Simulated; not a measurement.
# La2Ni2MgC, PBE: a self-consistent calculation at fixed positions

Program: an electronic-structure code (development build), plane waves with its own PAW datasets. The cell is a known structure type with other elements put in, then strained and with its atoms displaced. It was generated, and needn't be a real material.

## Input

Lengths are in Å, energies in eV and positions fractional. Keys for the starting density, mixing and convergence are left out.

```yaml
crystal:
  lattice:
    - [-1.988879, 3.038785, 4.725273]
    - [4.220421, 0.003115, 0.109589]
    - [1.993432, 3.032903, -4.71922]
  atoms:
    - { symbol: La, position: [0.15956, 0.69366, 0.762071] }
    - { symbol: La, position: [0.835455, 0.301666, 0.20852] }
    - { symbol: Ni, position: [0.285988, 0.065743, 0.264769] }
    - { symbol: Ni, position: [0.712157, 0.006207, 0.718392] }
    - { symbol: Mg, position: [0.510162, 0.464396, 0.501927] }
    - { symbol: C, position: [0.993112, 0.023185, 0.998701] }
kpoints:
  mp_grid: { grid: [4, 5, 4], shift: [0.0, 0.5, 0.5] }
magnetization:
  spin_polarized: false
scf:
  occupations: { method: fermi_dirac }
  lower_state_search: "off"
hamiltonian:
  pseudopotentials: { kind: paw }
  xc: pbe
basis:
  ecutwfc: 420
```

## Result

- Free energy: -26354.5194 eV per cell, -4392.4199 eV per atom (its zero depends on the PAW datasets)
- Energy extrapolated to zero smearing: -26354.4132 eV per cell
- Valence electrons: 72
- k-points at the start of the run: 40
- Spin: not polarised

Electrons near each atom are the smooth valence density's integral over a sphere (radii in Å: La 1.40, Ni 1.38, Mg 1.40, C 1.06). The spheres may overlap, only waves up to 11 Å⁻¹ are summed, and the values aren't ionic charges.

| Atom | Electrons |
|---|---|
| La 1 | 8.22 |
| La 2 | 8.25 |
| Ni 3 | 18.17 |
| Ni 4 | 18.17 |
| Mg 5 | 9.36 |
| C 6 | 4.08 |

Long-wave Fourier components of the smooth valence density, as its integral over the cell times exp(-iG·r), in electrons:

| h k l | d, Å | Re | Im |
|---|---|---|---|
| 1 0 0 | 5.127 | -4.92 | 0.79 |
| 0 0 1 | 5.119 | -7.52 | 0.10 |
| 1 0 -1 | 4.772 | 33.2 | -1.00 |
| 0 1 0 | 3.931 | 20.4 | -9.03 |
| 1 -1 -1 | 3.786 | 20.5 | 8.41 |
| 0 1 1 | 3.466 | -9.07 | 1.83 |
| 1 -1 0 | 3.461 | -1.05 | -1.95 |
| 1 0 1 | 3.036 | -8.31 | -1.10 |
| 1 1 0 | 2.863 | 3.19 | 3.37 |
| 0 1 -1 | 2.857 | 16.4 | 0.48 |
| 2 0 -1 | 2.820 | -19.7 | 1.72 |
| 1 0 -2 | 2.816 | -11.8 | 1.45 |
| 2 -1 -1 | 2.749 | 9.25 | -2.71 |
| 1 -1 -2 | 2.749 | 8.06 | -3.26 |

This state isn't known to be the ground state.
